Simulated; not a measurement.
# Ga3Ho, r2SCANh: a self-consistent calculation at fixed positions

Program: an electronic-structure code (development build), plane waves with its own PAW datasets. The cell is a known structure type with other elements put in, at an estimated volume. It was generated, and needn't be a real material.

## Input

Lengths are in Å, energies in eV and positions fractional. Keys for the starting density, mixing and convergence are left out.

```yaml
crystal:
  lattice:
    - [4.232703, 0.0, 0.0]
    - [0.0, 4.232703, 0.0]
    - [0.0, 0.0, 4.232703]
  atoms:
    - { symbol: Ga, position: [0.0, 0.5, 0.5] }
    - { symbol: Ga, position: [0.5, 0.0, 0.5] }
    - { symbol: Ga, position: [0.5, 0.5, 0.0] }
    - { symbol: Ho, position: [0.0, 0.0, 0.0] }
kpoints:
  mp_grid: { grid: [3, 3, 3], shift: [0, 0, 0] }
magnetization:
  spin_polarized: false
scf:
  occupations: { method: fermi_dirac }
hamiltonian:
  pseudopotentials: { kind: paw }
  xc: r2scanh
basis:
  ecutwfc: 500
```

## Result

The hybrid ran on the mesh above. Its free energy and density were then corrected to a 4×4×4 mesh, by adding the change that an r2SCAN run showed between the two meshes.

- Free energy: -22696.6348 eV per cell, -5674.1587 eV per atom (its zero depends on the PAW datasets)
- Valence electrons: 60
- Spin: not polarised

Electrons near each atom are the smooth valence density's integral over a sphere (radii in Å: Ga 1.40, Ho 1.40). The spheres may overlap, only waves up to 11 Å⁻¹ are summed, and the values aren't ionic charges.

| Atom | Electrons |
|---|---|
| Ga 1 | 11.94 |
| Ga 2 | 11.94 |
| Ga 3 | 11.94 |
| Ho 4 | 18.93 |

Long-wave Fourier components of the smooth valence density, as its integral over the cell times exp(-iG·r), in electrons:

| h k l | d, Å | Re | Im |
|---|---|---|---|
| 0 0 1 | 4.233 | 5.80 | 0.00 |
| 0 1 0 | 4.233 | 5.80 | 0.00 |
| 1 0 0 | 4.233 | 5.80 | 0.00 |
| 0 1 1 | 2.993 | 4.36 | 0.00 |
| 0 1 -1 | 2.993 | 4.35 | 0.00 |
| 1 0 1 | 2.993 | 4.35 | 0.00 |
| 1 0 -1 | 2.993 | 4.36 | 0.00 |
| 1 1 0 | 2.993 | 4.35 | 0.00 |
| 1 -1 0 | 2.993 | 4.36 | 0.00 |
| 1 1 1 | 2.444 | 35.5 | 0.00 |
| 1 1 -1 | 2.444 | 35.5 | 0.00 |
| 1 -1 1 | 2.444 | 35.5 | 0.00 |
| 1 -1 -1 | 2.444 | 35.4 | 0.00 |
| 0 0 2 | 2.116 | 31.7 | 0.00 |

This state isn't known to be the ground state.
